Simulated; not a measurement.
# V4O6, r2SCAN: a self-consistent calculation at fixed positions

Program: an electronic-structure code (development build), plane waves with its own PAW datasets. The cell is strained, with displaced atoms. It was generated, and needn't be a real material.

## Input

Lengths are in Å, energies in eV and positions fractional. Keys for the starting density, mixing and convergence are left out.

```yaml
crystal:
  lattice:
    - [5.49335078, 0.00500684, -0.00030893]
    - [3.24689913, 4.42639227, 0.00379362]
    - [3.24412637, 1.64861053, 4.12887453]
  atoms:
    - { symbol: V, position: [0.08650561, 0.0879517, 0.11322956], spin: 2.0 }
    - { symbol: V, position: [0.4105136, 0.42015612, 0.3958763], spin: 2.0 }
    - { symbol: V, position: [0.91889813, 0.91425573, 0.88921693], spin: 2.0 }
    - { symbol: V, position: [0.62966767, 0.54775734, 0.61907315], spin: 2.0 }
    - { symbol: O, position: [0.69873369, 0.77204945, 0.25979989] }
    - { symbol: O, position: [0.24768614, 0.67019641, 0.80528279] }
    - { symbol: O, position: [0.80991354, 0.23520164, 0.70038566] }
    - { symbol: O, position: [0.33640003, 0.2102533, 0.75973795] }
    - { symbol: O, position: [0.76963964, 0.28888617, 0.1984102] }
    - { symbol: O, position: [0.19189188, 0.75906502, 0.2934971] }
kpoints:
  mp_grid: { grid: [5, 5, 4], shift: [0.0, 0.5, 0.0] }
magnetization:
  spin_polarized: true
scf:
  occupations: { method: fermi_dirac }
hamiltonian:
  pseudopotentials: { kind: paw }
  xc: r2scan
basis:
  ecutwfc: 500
```

## Result

- Free energy: -15050.8906 eV per cell, -1505.0891 eV per atom (its zero depends on the PAW datasets)
- Energy extrapolated to zero smearing: -15050.8391 eV per cell
- Valence electrons: 88
- k-points at the start of the run: 51
- Spin: collinear
- Total spin moment of the cell: about -0.1 μB

Electrons near each atom are the smooth valence density's integral over a sphere (radii in Å: V 1.40, O 0.95). The spheres may overlap, only waves up to 11 Å⁻¹ are summed, and the values aren't ionic charges. The spin moments are the program's own, from other spheres that don't overlap.

| Atom | Electrons | Spin moment, μB |
|---|---|---|
| V 1 | 18.35 | -0.34 |
| V 2 | 17.09 | -0.67 |
| V 3 | 17.71 | 0.41 |
| V 4 | 17.70 | 0.46 |
| O 5 | 6.23 | -0.06 |
| O 6 | 6.39 | -0.05 |
| O 7 | 7.41 | -0.04 |
| O 8 | 6.25 | 0.05 |
| O 9 | 6.83 | 0.04 |
| O 10 | 6.87 | 0.04 |

Long-wave Fourier components of the smooth valence density, as the integral over the cell of the density times exp(-iG·r), in electrons:

| h k l | d, Å | Re | Im |
|---|---|---|---|
| 1 1 1 | 4.686 | -3.28 | 0.05 |
| 0 0 1 | 4.128 | 0.44 | 0.50 |
| 1 0 0 | 4.114 | 2.09 | 1.99 |
| 0 1 0 | 4.108 | -2.16 | -2.25 |
| 1 1 0 | 3.675 | 26.7 | 0.87 |
| 0 1 1 | 3.671 | 23.8 | -0.50 |
| 1 0 1 | 3.668 | 18.5 | -3.09 |
| 1 1 2 | 2.728 | -32.7 | -0.31 |
| 2 1 1 | 2.721 | -28.3 | 4.22 |
| 1 2 1 | 2.719 | -27.0 | -0.39 |
| 1 0 -1 | 2.490 | 20.9 | -0.81 |
| 0 1 -1 | 2.486 | 18.9 | 1.99 |
| 1 -1 0 | 2.480 | 20.1 | -2.84 |
| 1 2 2 | 2.355 | -2.21 | 0.42 |

This state isn't known to be the ground state.
